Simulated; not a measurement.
# Ca4Ni4Ga8, PBE: a self-consistent calculation at fixed positions

Program: an electronic-structure code (development build), plane waves with its own PAW datasets. The cell is disordered. It was generated, and needn't be a real material.

## Input

Lengths are in Å, energies in eV and positions fractional. Keys for the starting density, mixing and convergence are left out.

```yaml
crystal:
  lattice:
    - [6.723706, -0.111518, 0.494652]
    - [-0.945249, 6.977826, -0.307487]
    - [0.58, 0.152242, 6.761702]
  atoms:
    - { symbol: Ca, position: [0.944811, 0.563974, 0.761144] }
    - { symbol: Ca, position: [0.331575, 0.851694, 0.753088] }
    - { symbol: Ca, position: [0.14598, 0.916995, 0.30141] }
    - { symbol: Ca, position: [0.292483, 0.447192, 0.977724] }
    - { symbol: Ni, position: [0.00504, 0.098256, 0.980595] }
    - { symbol: Ni, position: [0.671956, 0.403905, 0.09096] }
    - { symbol: Ni, position: [0.641006, 0.45204, 0.526691] }
    - { symbol: Ni, position: [0.354779, 0.189883, 0.536972] }
    - { symbol: Ga, position: [0.254979, 0.564487, 0.417766] }
    - { symbol: Ga, position: [0.727577, 0.052676, 0.319575] }
    - { symbol: Ga, position: [0.773653, 0.701715, 0.267593] }
    - { symbol: Ga, position: [0.743747, 0.835909, 0.607086] }
    - { symbol: Ga, position: [0.951348, 0.376398, 0.289864] }
    - { symbol: Ga, position: [0.796232, 0.173665, 0.719416] }
    - { symbol: Ga, position: [0.494191, 0.083604, 0.046091] }
    - { symbol: Ga, position: [0.626694, 0.755897, 0.969153] }
kpoints:
  mp_grid: { grid: [3, 3, 3], shift: [0.5, 0.5, 0.5] }
magnetization:
  spin_polarized: false
scf:
  occupations: { method: fermi_dirac }
  lower_state_search: "off"
hamiltonian:
  pseudopotentials: { kind: paw }
  xc: pbe
basis:
  ecutwfc: 420
```

## Result

- Free energy: -60888.2867 eV per cell, -3805.5179 eV per atom (its zero depends on the PAW datasets)
- Energy extrapolated to zero smearing: -60888.1129 eV per cell
- Valence electrons: 216
- k-points at the start of the run: 14
- Spin: not polarised

Electrons near each atom are the smooth valence density's integral over a sphere (radii in Å: Ca 1.40, Ni 1.38, Ga 1.40). The spheres may overlap, only waves up to 11 Å⁻¹ are summed, and the values aren't ionic charges.

| Atom | Electrons |
|---|---|
| Ca 1 | 8.64 |
| Ca 2 | 8.63 |
| Ca 3 | 8.57 |
| Ca 4 | 8.53 |
| Ni 5 | 17.25 |
| Ni 6 | 17.55 |
| Ni 7 | 17.43 |
| Ni 8 | 17.21 |
| Ga 9 | 11.96 |
| Ga 10 | 12.12 |
| Ga 11 | 12.27 |
| Ga 12 | 12.30 |
| Ga 13 | 12.14 |
| Ga 14 | 11.96 |
| Ga 15 | 12.09 |
| Ga 16 | 12.18 |

Long-wave Fourier components of the smooth valence density, as its integral over the cell times exp(-iG·r), in electrons:

| h k l | d, Å | Re | Im |
|---|---|---|---|
| 0 1 0 | 6.965 | -2.89 | -19.0 |
| 0 0 1 | 6.703 | -3.74 | -12.2 |
| 1 0 0 | 6.583 | -11.5 | 40.9 |
| 1 -1 0 | 5.189 | 8.48 | -7.03 |
| 1 0 1 | 5.109 | 13.2 | 0.79 |
| 0 1 -1 | 4.851 | 15.4 | -12.8 |
| 0 1 1 | 4.809 | 9.71 | 7.61 |
| 1 1 0 | 4.461 | 0.86 | -8.85 |
| 1 -1 1 | 4.385 | -5.18 | 14.1 |
| 1 0 -1 | 4.370 | -1.49 | 10.7 |
| 1 1 1 | 3.897 | 10.2 | -20.6 |
| 1 -1 -1 | 3.869 | 6.82 | 11.9 |
| 1 1 -1 | 3.555 | 7.37 | -18.7 |
| 0 2 0 | 3.482 | 13.5 | -7.05 |

This state isn't known to be the ground state.
